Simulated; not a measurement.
# BiF2Cl4, a composed functional: a self-consistent calculation at fixed positions

Program: an electronic-structure code (development build), plane waves with its own PAW datasets. The system is an isolated atom, molecule or cluster in a periodic box.

## Input

Lengths are in Å, energies in eV and positions fractional. Keys for the starting density, mixing and convergence are left out.

```yaml
crystal:
  lattice:
    - [15.101172, 0.0, 0.0]
    - [0.0, 14.958984, 0.0]
    - [0.0, 0.0, 15.249368]
  atoms:
    - { symbol: Bi, position: [0.50834788, 0.499324563, 0.490342162] }
    - { symbol: F, position: [0.642746722, 0.489781478, 0.50043825] }
    - { symbol: F, position: [0.517874222, 0.360649055, 0.479873778] }
    - { symbol: Cl, position: [0.357253278, 0.488115974, 0.487315609] }
    - { symbol: Cl, position: [0.511168999, 0.639350945, 0.516648975] }
    - { symbol: Cl, position: [0.517969689, 0.507492621, 0.353781446] }
    - { symbol: Cl, position: [0.509664079, 0.471827085, 0.646218554] }
kpoints:
  mp_grid: { grid: [1, 1, 1], shift: [0, 0, 0] }
magnetization:
  spin_polarized: false
scf:
  occupations: { method: fermi_dirac }
hamiltonian:
  pseudopotentials: { kind: paw }
  xc: { preset: r2scan0, exx: 0.393 }
total_charge: 1
basis:
  ecutwfc: 500
```

## Result

- Free energy: -18343.0437 eV per cell, -2620.4348 eV per atom (its zero depends on the PAW datasets)
- Valence electrons: 56
- k-points at the start of the run: 1
- Spin: not polarised

Electrons near each atom are the smooth valence density's integral over a sphere (radii in Å: Bi 1.40, F 0.96, Cl 1.28). The spheres may overlap, only waves up to 11 Å⁻¹ are summed, and the values aren't ionic charges.

| Atom | Electrons |
|---|---|
| Bi 1 | 13.53 |
| F 2 | 6.69 |
| F 3 | 6.66 |
| Cl 4 | 6.11 |
| Cl 5 | 6.29 |
| Cl 6 | 6.32 |
| Cl 7 | 5.94 |

Long-wave Fourier components of the smooth valence density, as its integral over the cell times exp(-iG·r), in electrons:

| h k l | d, Å | Re | Im |
|---|---|---|---|
| 0 0 1 | 15.249 | -49.5 | -1.61 |
| 1 0 0 | 15.101 | -49.4 | 3.51 |
| 0 1 0 | 14.959 | -49.6 | -2.21 |
| 1 0 1 | 10.730 | 43.1 | -1.73 |
| 1 0 -1 | 10.730 | 43.2 | -4.48 |
| 0 1 1 | 10.679 | 43.3 | 3.48 |
| 0 1 -1 | 10.679 | 43.5 | 0.35 |
| 1 1 0 | 10.627 | 43.5 | -1.20 |
| 1 -1 0 | 10.627 | 42.9 | -4.95 |
| 1 1 1 | 8.719 | -37.5 | -0.24 |
| 1 1 -1 | 8.719 | -37.8 | 2.42 |
| 1 -1 1 | 8.719 | -37.1 | 2.95 |
| 1 -1 -1 | 8.719 | -37.0 | 5.63 |
| 0 0 2 | 7.625 | 35.3 | 3.02 |

This state isn't known to be the ground state.
